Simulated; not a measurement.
# F14I2, r2SCAN: a self-consistent calculation at fixed positions

Program: an electronic-structure code (development build), plane waves with its own PAW datasets. The cell is strained, with displaced atoms. It was generated, and needn't be a real material.

## Input

Lengths are in Å, energies in eV and positions fractional. Keys for the starting density, mixing and convergence are left out.

```yaml
crystal:
  lattice:
    - [-8.735711, -0.02635, -0.017755]
    - [-0.007134, -4.440226, 3.054335]
    - [0.019608, 4.479005, 3.110356]
  atoms:
    - { symbol: F, position: [0.929753, 0.1518, 0.340857] }
    - { symbol: F, position: [0.065857, 0.359512, 0.157388] }
    - { symbol: F, position: [0.56843, 0.663533, 0.827307] }
    - { symbol: F, position: [0.424638, 0.835558, 0.664489] }
    - { symbol: I, position: [0.012401, 0.000196, 0.006725] }
    - { symbol: I, position: [0.506835, 0.493794, 0.502341] }
    - { symbol: F, position: [0.165016, 0.924724, 0.168652] }
    - { symbol: F, position: [0.833992, 0.162103, 0.91992] }
    - { symbol: F, position: [0.329617, 0.42955, 0.663534] }
    - { symbol: F, position: [0.66351, 0.658989, 0.412084] }
    - { symbol: F, position: [0.997345, 0.313112, 0.293263] }
    - { symbol: F, position: [0.501581, 0.794691, 0.795437] }
    - { symbol: F, position: [0.885601, 0.930789, 0.249188] }
    - { symbol: F, position: [0.114977, 0.271436, 0.940158] }
    - { symbol: F, position: [0.618118, 0.439175, 0.757461] }
    - { symbol: F, position: [0.389955, 0.783417, 0.425611] }
kpoints:
  mp_grid: { grid: [2, 4, 4], shift: [0.0, 0.5, 0.0] }
magnetization:
  spin_polarized: false
scf:
  occupations: { method: fermi_dirac }
  lower_state_search: "off"
hamiltonian:
  pseudopotentials: { kind: paw }
  xc: r2scan
basis:
  ecutwfc: 500
```

## Result

- Free energy: -26247.3849 eV per cell, -1640.4616 eV per atom (its zero depends on the PAW datasets)
- Energy extrapolated to zero smearing: -26247.3547 eV per cell
- Valence electrons: 132
- k-points at the start of the run: 16
- Spin: not polarised

Electrons near each atom are the smooth valence density's integral over a sphere (radii in Å: F 0.96, I 1.40). The spheres may overlap, only waves up to 11 Å⁻¹ are summed, and the values aren't ionic charges.

| Atom | Electrons |
|---|---|
| F 1 | 8.66 |
| F 2 | 9.19 |
| F 3 | 9.74 |
| F 4 | 8.89 |
| I 5 | 17.51 |
| I 6 | 17.56 |
| F 7 | 6.92 |
| F 8 | 6.80 |
| F 9 | 6.81 |
| F 10 | 6.86 |
| F 11 | 9.36 |
| F 12 | 10.33 |
| F 13 | 7.58 |
| F 14 | 7.61 |
| F 15 | 7.62 |
| F 16 | 7.29 |

Long-wave Fourier components of the smooth valence density, as its integral over the cell times exp(-iG·r), in electrons:

| h k l | d, Å | Re | Im |
|---|---|---|---|
| 1 0 0 | 8.736 | 0.20 | -0.36 |
| 0 0 1 | 5.101 | 0.17 | -0.89 |
| 0 1 0 | 5.041 | -0.93 | 0.58 |
| 0 1 -1 | 4.459 | 36.8 | 1.08 |
| 1 0 -1 | 4.418 | 39.3 | 36.9 |
| 1 0 1 | 4.392 | 39.5 | -39.3 |
| 2 0 0 | 4.368 | 43.3 | -2.76 |
| 1 1 0 | 4.367 | 37.1 | -38.5 |
| 1 -1 0 | 4.366 | 36.0 | 35.4 |
| 1 1 -1 | 3.981 | -2.46 | -0.49 |
| 1 -1 1 | 3.962 | 0.63 | 1.80 |
| 2 0 -1 | 3.329 | -2.64 | -14.9 |
| 2 0 1 | 3.307 | 2.32 | -17.5 |
| 2 1 0 | 3.301 | -2.95 | 17.7 |

This state isn't known to be the ground state.
